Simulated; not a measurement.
# NiNaC3, PBE: a self-consistent calculation at fixed positions

Program: an electronic-structure code (development build), plane waves with its own PAW datasets. The cell is a known structure type with other elements put in, then strained and with its atoms displaced. It was generated, and needn't be a real material.

## Input

Lengths are in Å, energies in eV and positions fractional. Keys for the starting density, mixing and convergence are left out.

```yaml
crystal:
  lattice:
    - [3.541341, 0.00597, -0.003412]
    - [0.00597, 3.597567, 0.038939]
    - [-0.003412, 0.038939, 3.532513]
  atoms:
    - { symbol: Ni, position: [0.971902, 0.038872, 0.01276] }
    - { symbol: Na, position: [0.49203, 0.449604, 0.494953] }
    - { symbol: C, position: [0.446756, 0.95201, 0.906902] }
    - { symbol: C, position: [0.972407, 0.606899, 0.948327] }
    - { symbol: C, position: [0.984549, 0.012667, 0.471689] }
kpoints:
  mp_grid: { grid: [5, 5, 5], shift: [0.5, 0.0, 0.0] }
magnetization:
  spin_polarized: false
scf:
  occupations: { method: fermi_dirac }
  lower_state_search: "off"
hamiltonian:
  pseudopotentials: { kind: paw }
  xc: pbe
basis:
  ecutwfc: 420
```

## Result

- Free energy: -8066.8637 eV per cell, -1613.3727 eV per atom (its zero depends on the PAW datasets)
- Energy extrapolated to zero smearing: -8066.8315 eV per cell
- Valence electrons: 39
- k-points at the start of the run: 63
- Spin: not polarised

Electrons near each atom are the smooth valence density's integral over a sphere (radii in Å: Ni 1.38, Na 1.40, C 1.06). The spheres may overlap, only waves up to 11 Å⁻¹ are summed, and the values aren't ionic charges.

| Atom | Electrons |
|---|---|
| Ni 1 | 20.32 |
| Na 2 | 8.78 |
| C 3 | 3.73 |
| C 4 | 3.95 |
| C 5 | 3.91 |

Long-wave Fourier components of the smooth valence density, as its integral over the cell times exp(-iG·r), in electrons:

| h k l | d, Å | Re | Im |
|---|---|---|---|
| 0 1 0 | 3.597 | 10.5 | -3.55 |
| 1 0 0 | 3.541 | 9.88 | 2.04 |
| 0 0 1 | 3.532 | 9.41 | 0.47 |
| 0 1 1 | 2.548 | 15.1 | -0.03 |
| 1 1 0 | 2.528 | 16.7 | 1.16 |
| 1 -1 0 | 2.519 | 15.9 | 2.32 |
| 1 0 -1 | 2.503 | 16.2 | 3.60 |
| 1 0 1 | 2.498 | 17.0 | 0.53 |
| 0 1 -1 | 2.493 | 16.9 | 1.26 |
| 1 1 1 | 2.069 | 2.72 | -4.88 |
| 1 -1 -1 | 2.067 | 0.88 | 6.73 |
| 1 1 -1 | 2.042 | 2.22 | -0.52 |
| 1 -1 1 | 2.035 | 2.16 | 2.39 |
| 0 2 0 | 1.798 | 14.0 | -2.03 |

This state isn't known to be the ground state.
